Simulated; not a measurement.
# In2Li2, r2SCAN: a self-consistent calculation at fixed positions

Program: an electronic-structure code (development build), plane waves with its own PAW datasets. The cell is strained, with displaced atoms. It was generated, and needn't be a real material.

## Input

Lengths are in Å, energies in eV and positions fractional. Keys for the starting density, mixing and convergence are left out.

```yaml
crystal:
  lattice:
    - [-0.079724, 3.240778, 3.233535]
    - [3.316219, -0.084666, 3.238478]
    - [3.333208, 3.262709, -0.101655]
  atoms:
    - { symbol: In, position: [0.940245, 0.022306, 0.015613] }
    - { symbol: In, position: [0.310303, 0.268365, 0.247129] }
    - { symbol: Li, position: [0.522883, 0.501487, 0.484206] }
    - { symbol: Li, position: [0.722116, 0.66005, 0.755322] }
kpoints:
  mp_grid: { grid: [5, 5, 5], shift: [0.0, 0.5, 0.0] }
magnetization:
  spin_polarized: false
scf:
  occupations: { method: cold, width: 0.0416 }
  lower_state_search: "off"
hamiltonian:
  pseudopotentials: { kind: paw }
  xc: r2scan
basis:
  ecutwfc: 500
```

## Result

- Free energy: -11634.0328 eV per cell, -2908.5082 eV per atom (its zero depends on the PAW datasets)
- Energy extrapolated to zero smearing: -11634.0327 eV per cell
- Valence electrons: 32
- k-points at the start of the run: 63
- Spin: not polarised

Electrons near each atom are the smooth valence density's integral over a sphere (radii in Å: In 1.40, Li 1.40). The spheres may overlap, only waves up to 11 Å⁻¹ are summed, and the values aren't ionic charges.

| Atom | Electrons |
|---|---|
| In 1 | 11.68 |
| In 2 | 11.71 |
| Li 3 | 2.73 |
| Li 4 | 2.82 |

Long-wave Fourier components of the smooth valence density, as its integral over the cell times exp(-iG·r), in electrons:

| h k l | d, Å | Re | Im |
|---|---|---|---|
| 0 0 1 | 3.882 | 7.29 | -8.20 |
| 0 1 0 | 3.855 | 4.76 | -8.63 |
| 1 0 0 | 3.845 | 2.69 | -2.80 |
| 1 1 1 | 3.725 | 12.3 | 7.72 |
| 0 1 1 | 3.363 | 0.07 | -1.98 |
| 1 0 1 | 3.292 | 0.22 | 4.79 |
| 1 1 0 | 3.284 | 1.26 | 4.15 |
| 1 0 -1 | 2.385 | 13.8 | 0.35 |
| 1 -1 0 | 2.376 | 13.8 | 0.53 |
| 0 1 -1 | 2.364 | 14.5 | -0.31 |
| 1 1 2 | 2.330 | 13.8 | -1.25 |
| 1 2 1 | 2.316 | 12.5 | -1.79 |
| 2 1 1 | 2.288 | 11.1 | -0.55 |
| 1 -1 -1 | 2.041 | 3.30 | 6.37 |

This state isn't known to be the ground state.
